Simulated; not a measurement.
# Si2Re, a composed functional: a self-consistent calculation at fixed positions

Program: an electronic-structure code (development build), plane waves with its own PAW datasets. The cell matches entry 1534882 of the Crystallography Open Database, at 0.970 times its volume per atom.

## Input

Lengths are in Å, energies in eV and positions fractional. Keys for the starting density, mixing and convergence are left out.

```yaml
crystal:
  lattice:
    - [0.0, 3.11232, 0.0]
    - [3.096481, 0.0, 0.0]
    - [1.548241, 1.55616, -3.799822]
  atoms:
    - { symbol: Si, position: [0.339, 0.339, 0.322] }
    - { symbol: Si, position: [0.661, 0.661, 0.678] }
    - { symbol: Re, position: [0.0, 0.0, 0.0] }
kpoints:
  mp_grid: { grid: [4, 4, 3], shift: [0, 0, 0] }
magnetization:
  spin_polarized: false
scf:
  occupations: { method: fermi_dirac }
hamiltonian:
  pseudopotentials: { kind: paw }
  xc:
    exchange: pbe
    correlation: pbe
    exx: { coeff: 0.389, omega: 0.246 }
basis:
  ecutwfc: 420
```

## Result

The hybrid ran on the mesh above. Its free energy and density were then corrected to a 6×6×5 mesh, by adding the change that a PBE run showed between the two meshes.

- Free energy: -12143.4410 eV per cell, -4047.8137 eV per atom (its zero depends on the PAW datasets)
- Valence electrons: 23
- k-points at the start of the run: 26
- Spin: not polarised

Electrons near each atom are the smooth valence density's integral over a sphere (radii in Å: Si 1.40, Re 1.40). The spheres may overlap, only waves up to 11 Å⁻¹ are summed, and the values aren't ionic charges.

| Atom | Electrons |
|---|---|
| Si 1 | 4.18 |
| Si 2 | 4.18 |
| Re 3 | 14.28 |

Long-wave Fourier components of the smooth valence density, as its integral over the cell times exp(-iG·r), in electrons:

| h k l | d, Å | Re | Im |
|---|---|---|---|
| 0 0 1 | 3.800 | 8.62 | 0.00 |
| 1 0 0 | 2.880 | 6.92 | 0.00 |
| 1 0 1 | 2.880 | 6.91 | 0.00 |
| 0 1 0 | 2.868 | 6.89 | 0.00 |
| 0 1 1 | 2.868 | 6.88 | 0.00 |
| 1 -1 0 | 2.195 | 5.76 | 0.00 |
| 1 1 1 | 2.195 | 5.74 | 0.00 |
| 1 0 2 | 1.965 | 4.24 | 0.00 |
| 1 0 -1 | 1.965 | 4.23 | 0.00 |
| 0 1 2 | 1.961 | 4.22 | 0.00 |
| 0 1 -1 | 1.961 | 4.21 | 0.00 |
| 1 1 0 | 1.901 | 4.07 | 0.00 |
| 1 1 2 | 1.901 | 4.06 | 0.00 |
| 1 -1 1 | 1.901 | 4.06 | 0.00 |

This state isn't known to be the ground state.
